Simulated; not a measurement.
# N4B2Li6, r2SCAN: a self-consistent calculation at fixed positions

Program: an electronic-structure code (development build), plane waves with its own PAW datasets. The cell is a slab in vacuum. It was generated, and needn't be a real material.

## Input

Lengths are in Å, energies in eV and positions fractional. Keys for the starting density, mixing and convergence are left out.

```yaml
crystal:
  lattice:
    - [5.247322, 0.0, 0.0]
    - [0.029047, 4.616056, 0.0]
    - [0.0, 0.0, 14.784858]
  atoms:
    - { symbol: "N", position: [0.021772, 0.21389, 0.025412] }
    - { symbol: "N", position: [0.5094, 0.306945, 0.199499] }
    - { symbol: "N", position: [0.998816, 0.786672, 0.217776] }
    - { symbol: "N", position: [0.49422, 0.730602, 0.060975] }
    - { symbol: B, position: [0.995848, 0.992648, 0.29121] }
    - { symbol: B, position: [0.5171, 0.510047, 0.121862] }
    - { symbol: Li, position: [0.539199, 0.018515, 0.277556] }
    - { symbol: Li, position: [0.001831, 0.502143, 0.132657] }
    - { symbol: Li, position: [0.256575, 0.024079, 0.124498] }
    - { symbol: Li, position: [0.744525, 0.981602, 0.130274] }
    - { symbol: Li, position: [0.266635, 0.488943, 0.287263] }
    - { symbol: Li, position: [0.78712, 0.483825, 0.277711] }
kpoints:
  mp_grid: { grid: [4, 4, 1], shift: [0.0, 0.5, 0.0] }
magnetization:
  spin_polarized: false
scf:
  occupations: { method: fermi_dirac, width: 0.0847 }
  lower_state_search: "off"
hamiltonian:
  pseudopotentials: { kind: paw }
  xc: r2scan
basis:
  ecutwfc: 500
```

## Result

- Free energy: -3080.8688 eV per cell, -256.7391 eV per atom (its zero depends on the PAW datasets)
- Energy extrapolated to zero smearing: -3080.7383 eV per cell
- Valence electrons: 44
- k-points at the start of the run: 8
- Spin: not polarised

Electrons near each atom are the smooth valence density's integral over a sphere (radii in Å: N 1.02, B 1.15, Li 1.40). The spheres may overlap, only waves up to 11 Å⁻¹ are summed, and the values aren't ionic charges.

| Atom | Electrons |
|---|---|
| N 1 | 4.26 |
| N 2 | 5.03 |
| N 3 | 5.00 |
| N 4 | 4.89 |
| B 5 | 3.02 |
| B 6 | 3.88 |
| Li 7 | 3.26 |
| Li 8 | 3.34 |
| Li 9 | 3.18 |
| Li 10 | 3.21 |
| Li 11 | 2.91 |
| Li 12 | 3.15 |

Long-wave Fourier components of the smooth valence density, as its integral over the cell times exp(-iG·r), in electrons:

| h k l | d, Å | Re | Im |
|---|---|---|---|
| 0 0 1 | 14.785 | 17.9 | -31.6 |
| 0 0 2 | 7.392 | -10.1 | -15.7 |
| 1 0 0 | 5.247 | 0.24 | 0.37 |
| 1 0 1 | 4.945 | 0.12 | -0.08 |
| 1 0 -1 | 4.945 | -1.80 | -1.05 |
| 0 0 3 | 4.928 | -2.00 | 1.76 |
| 0 1 0 | 4.616 | 0.09 | -0.35 |
| 0 1 1 | 4.406 | 0.78 | 0.25 |
| 0 1 -1 | 4.406 | -0.26 | -0.68 |
| 1 0 2 | 4.279 | 0.18 | 1.32 |
| 1 0 -2 | 4.279 | 0.05 | -4.67 |
| 0 1 2 | 3.915 | 2.47 | -0.34 |
| 0 1 -2 | 3.915 | -0.15 | -0.85 |
| 0 0 4 | 3.696 | 4.81 | -4.50 |

This state isn't known to be the ground state.
